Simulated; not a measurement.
# Sc2Sb2, PBE: a self-consistent calculation at fixed positions

Program: an electronic-structure code (development build), plane waves with its own PAW datasets. The cell is strained, with displaced atoms. It was generated, and needn't be a real material.

## Input

Lengths are in Å, energies in eV and positions fractional. Keys for the starting density, mixing and convergence are left out.

```yaml
crystal:
  lattice:
    - [-6.064901, 2.955955, 2.964926]
    - [2.960716, -0.007446, 2.828903]
    - [3.002002, 2.94379, -0.048732]
  atoms:
    - { symbol: Sc, position: [0.99714, 0.052955, 0.909362] }
    - { symbol: Sc, position: [0.520003, 0.528216, 0.477794] }
    - { symbol: Sb, position: [0.251098, 0.746789, 0.745186] }
    - { symbol: Sb, position: [0.732711, 0.216397, 0.286903] }
kpoints:
  mp_grid: { grid: [3, 5, 5], shift: [0.0, 0.0, 0.0] }
magnetization:
  spin_polarized: false
scf:
  occupations: { method: fermi_dirac }
  lower_state_search: "off"
hamiltonian:
  pseudopotentials: { kind: paw }
  xc: pbe
basis:
  ecutwfc: 420
```

## Result

- Free energy: -17243.5534 eV per cell, -4310.8883 eV per atom (its zero depends on the PAW datasets)
- Energy extrapolated to zero smearing: -17243.5409 eV per cell
- Valence electrons: 52
- k-points at the start of the run: 38
- Spin: not polarised

Electrons near each atom are the smooth valence density's integral over a sphere (radii in Å: Sc 1.40, Sb 1.40). The spheres may overlap, only waves up to 11 Å⁻¹ are summed, and the values aren't ionic charges.

| Atom | Electrons |
|---|---|
| Sc 1 | 9.52 |
| Sc 2 | 9.57 |
| Sb 3 | 13.28 |
| Sb 4 | 13.42 |

Long-wave Fourier components of the smooth valence density, as the integral over the cell of the density times exp(-iG·r), in electrons:

| h k l | d, Å | Re | Im |
|---|---|---|---|
| 1 0 0 | 6.868 | -1.47 | 1.28 |
| 1 -1 -1 | 3.568 | 1.75 | -0.89 |
| 0 0 1 | 3.563 | -3.76 | 3.15 |
| 0 1 0 | 3.462 | 1.61 | -0.86 |
| 2 0 0 | 3.434 | -5.88 | -3.53 |
| 1 0 -1 | 3.431 | -6.60 | -8.53 |
| 1 -1 0 | 3.367 | -6.17 | 4.03 |
| 0 1 1 | 3.356 | -5.96 | 1.07 |
| 2 -1 -1 | 3.006 | 29.9 | -1.07 |
| 1 0 1 | 2.949 | 28.8 | 2.63 |
| 1 1 0 | 2.874 | 28.1 | -0.84 |
| 2 0 -1 | 2.737 | 3.58 | 0.03 |
| 2 -1 0 | 2.718 | -0.08 | 2.52 |
| 1 1 1 | 2.659 | 0.21 | 2.37 |

This state isn't known to be the ground state.
